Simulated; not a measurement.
# CoF3Pb, PBE with spin-orbit coupling: a self-consistent calculation at fixed positions

Program: an electronic-structure code (development build), plane waves with its own PAW datasets. The cell is a known structure type with other elements put in, at an estimated volume. It was generated, and needn't be a real material.

## Input

Lengths are in Å, energies in eV and positions fractional. Keys for the starting density, mixing and convergence are left out.

```yaml
crystal:
  lattice:
    - [4.149451, 0.0, 0.0]
    - [0.0, 4.149451, 0.0]
    - [0.0, 0.0, 4.149451]
  atoms:
    - { symbol: Co, position: [0.5, 0.5, 0.5] }
    - { symbol: F, position: [0.5, 0.0, 0.0] }
    - { symbol: F, position: [0.0, 0.5, 0.0] }
    - { symbol: F, position: [0.0, 0.0, 0.5] }
    - { symbol: Pb, position: [0.0, 0.0, 0.0] }
kpoints:
  mp_grid: { grid: [4, 4, 4], shift: [0.0, 0.0, 0.0] }
magnetization:
  noncollinear: true
  spin_orbit: true
scf:
  occupations: { method: fermi_dirac, width: 0.0191 }
hamiltonian:
  pseudopotentials: { kind: paw_fr }
  xc: pbe
basis:
  ecutwfc: 420
```

## Result

- Free energy: -19488.8880 eV per cell, -3897.7776 eV per atom (its zero depends on the PAW datasets)
- Energy extrapolated to zero smearing: -19488.8704 eV per cell
- Valence electrons: 52
- k-points at the start of the run: 10
- Spin: spinor wavefunctions, with every site's spin moment under 0.01 μB

Electrons near each atom are the smooth valence density's integral over a sphere (radii in Å: Co 1.39, F 0.96, Pb 1.40). The spheres may overlap, only waves up to 11 Å⁻¹ are summed, and the values aren't ionic charges.

| Atom | Electrons |
|---|---|
| Co 1 | 15.80 |
| F 2 | 6.78 |
| F 3 | 6.78 |
| F 4 | 6.78 |
| Pb 5 | 12.53 |

Long-wave Fourier components of the smooth valence density, as its integral over the cell times exp(-iG·r), in electrons:

| h k l | d, Å | Re | Im |
|---|---|---|---|
| 0 0 1 | 4.149 | 1.55 | 0.00 |
| 0 1 0 | 4.149 | 1.55 | 0.00 |
| 1 0 0 | 4.149 | 1.55 | 0.00 |
| 0 1 1 | 2.934 | 14.4 | 0.00 |
| 0 1 -1 | 2.934 | 14.4 | 0.00 |
| 1 0 1 | 2.934 | 14.4 | 0.00 |
| 1 0 -1 | 2.934 | 14.4 | 0.00 |
| 1 1 0 | 2.934 | 14.4 | 0.00 |
| 1 -1 0 | 2.934 | 14.4 | 0.00 |
| 1 1 1 | 2.396 | -19.6 | 0.00 |
| 1 1 -1 | 2.396 | -19.6 | 0.00 |
| 1 -1 1 | 2.396 | -19.6 | 0.00 |
| 1 -1 -1 | 2.396 | -19.6 | 0.00 |
| 0 0 2 | 2.075 | 27.2 | 0.00 |

A later search on this cell and these settings reached a state 206 meV per atom lower, so the state above isn't the ground state.
